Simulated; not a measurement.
# PbPt3, PBE with spin-orbit coupling: a self-consistent calculation at fixed positions

Program: an electronic-structure code (development build), plane waves with its own PAW datasets. The cell is a known structure type with other elements put in, at an estimated volume. It was generated, and needn't be a real material.

## Input

Lengths are in Å, energies in eV and positions fractional. Keys for the starting density, mixing and convergence are left out.

```yaml
crystal:
  lattice:
    - [4.046743, 0.0, 0.0]
    - [0.0, 4.046743, 0.0]
    - [0.0, 0.0, 4.046743]
  atoms:
    - { symbol: Pb, position: [0.0, 0.0, 0.0] }
    - { symbol: Pt, position: [0.0, 0.5, 0.5] }
    - { symbol: Pt, position: [0.5, 0.0, 0.5] }
    - { symbol: Pt, position: [0.5, 0.5, 0.0] }
kpoints:
  mp_grid: { grid: [5, 5, 5], shift: [0.0, 0.0, 0.0] }
magnetization:
  noncollinear: true
  spin_orbit: true
scf:
  occupations: { method: fermi_dirac }
hamiltonian:
  pseudopotentials: { kind: paw_fr }
  xc: pbe
basis:
  ecutwfc: 420
```

## Result

- Free energy: -49617.9361 eV per cell, -12404.4840 eV per atom (its zero depends on the PAW datasets)
- Energy extrapolated to zero smearing: -49617.9134 eV per cell
- Valence electrons: 68
- k-points at the start of the run: 10
- Spin: spinor wavefunctions, with every site's spin moment under 0.01 μB

Electrons near each atom are the smooth valence density's integral over a sphere (radii in Å: Pb 1.40, Pt 1.40). The spheres may overlap, only waves up to 11 Å⁻¹ are summed, and the values aren't ionic charges.

| Atom | Electrons |
|---|---|
| Pb 1 | 12.27 |
| Pt 2 | 17.04 |
| Pt 3 | 17.04 |
| Pt 4 | 17.04 |

Long-wave Fourier components of the smooth valence density, as its integral over the cell times exp(-iG·r), in electrons:

| h k l | d, Å | Re | Im |
|---|---|---|---|
| 0 0 1 | 4.047 | -3.89 | 0.00 |
| 0 1 0 | 4.047 | -3.89 | 0.00 |
| 1 0 0 | 4.047 | -3.89 | 0.00 |
| 0 1 1 | 2.861 | -3.27 | 0.00 |
| 0 1 -1 | 2.861 | -3.27 | 0.00 |
| 1 0 1 | 2.861 | -3.27 | 0.00 |
| 1 0 -1 | 2.861 | -3.27 | 0.00 |
| 1 1 0 | 2.861 | -3.27 | 0.00 |
| 1 -1 0 | 2.861 | -3.27 | 0.00 |
| 1 1 1 | 2.336 | 29.8 | 0.00 |
| 1 1 -1 | 2.336 | 29.8 | 0.00 |
| 1 -1 1 | 2.336 | 29.8 | 0.00 |
| 1 -1 -1 | 2.336 | 29.8 | 0.00 |
| 0 0 2 | 2.023 | 23.8 | 0.00 |

This state isn't known to be the ground state.
